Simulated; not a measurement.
# F6KRb2Bi, a composed functional: a self-consistent calculation at fixed positions

Program: an electronic-structure code (development build), plane waves with its own PAW datasets. The cell is strained, with displaced atoms. It was generated, and needn't be a real material.

## Input

Lengths are in Å, energies in eV and positions fractional. Keys for the starting density, mixing and convergence are left out.

```yaml
crystal:
  lattice:
    - [0.058433, 4.80087, 4.831866]
    - [4.840087, 0.049161, 4.841138]
    - [4.848731, 4.818787, 0.040517]
  atoms:
    - { symbol: F, position: [0.774301, 0.219785, 0.235027] }
    - { symbol: F, position: [0.239307, 0.748192, 0.233905] }
    - { symbol: F, position: [0.248433, 0.757924, 0.762719] }
    - { symbol: F, position: [0.764067, 0.23697, 0.76613] }
    - { symbol: F, position: [0.230406, 0.23413, 0.749129] }
    - { symbol: F, position: [0.758151, 0.76021, 0.223141] }
    - { symbol: K, position: [0.498134, 0.50104, 0.507082] }
    - { symbol: Rb, position: [0.228583, 0.251476, 0.245584] }
    - { symbol: Rb, position: [0.74204, 0.746986, 0.751413] }
    - { symbol: Bi, position: [0.994132, 0.008949, 0.993685] }
kpoints:
  mp_grid: { grid: [2, 2, 2], shift: [0, 0, 0] }
magnetization:
  spin_polarized: false
scf:
  occupations: { method: fermi_dirac }
hamiltonian:
  pseudopotentials: { kind: paw }
  xc:
    exchange: pbe
    correlation: pbe
    exx: { coeff: 0.248, omega: 0.101 }
basis:
  ecutwfc: 420
```

## Result

The hybrid ran on the mesh above. Its free energy and density were then corrected to a 3×3×3 mesh, by adding the change that a PBE run showed between the two meshes.

- Free energy: -25336.7808 eV per cell, -2533.6781 eV per atom (its zero depends on the PAW datasets)
- Valence electrons: 84
- k-points at the start of the run: 8
- Spin: not polarised

Electrons near each atom are the smooth valence density's integral over a sphere (radii in Å: F 0.96, K 1.40, Rb 1.40, Bi 1.40). The spheres may overlap, only waves up to 11 Å⁻¹ are summed, and the values aren't ionic charges.

| Atom | Electrons |
|---|---|
| F 1 | 6.73 |
| F 2 | 6.71 |
| F 3 | 6.72 |
| F 4 | 6.73 |
| F 5 | 6.72 |
| F 6 | 6.71 |
| K 7 | 7.91 |
| Rb 8 | 7.42 |
| Rb 9 | 7.42 |
| Bi 10 | 12.59 |

Long-wave Fourier components of the smooth valence density, as its integral over the cell times exp(-iG·r), in electrons:

| h k l | d, Å | Re | Im |
|---|---|---|---|
| 1 1 1 | 5.606 | 8.60 | 0.72 |
| 0 0 1 | 5.543 | 8.28 | 0.85 |
| 0 1 0 | 5.530 | 7.36 | -0.34 |
| 1 0 0 | 5.516 | 8.26 | 0.30 |
| 1 1 0 | 4.816 | 18.7 | -1.63 |
| 0 1 1 | 4.815 | 18.6 | 0.32 |
| 1 0 1 | 4.785 | 18.6 | 0.23 |
| 1 2 1 | 3.423 | 12.8 | -1.22 |
| 1 1 2 | 3.418 | 12.5 | 3.32 |
| 2 1 1 | 3.405 | 12.6 | -0.90 |
| 1 0 -1 | 3.388 | 12.5 | 2.48 |
| 0 1 -1 | 3.384 | 12.3 | 0.37 |
| 1 -1 0 | 3.370 | 12.4 | 4.25 |
| 1 2 2 | 2.923 | 2.74 | 0.65 |

This state isn't known to be the ground state.
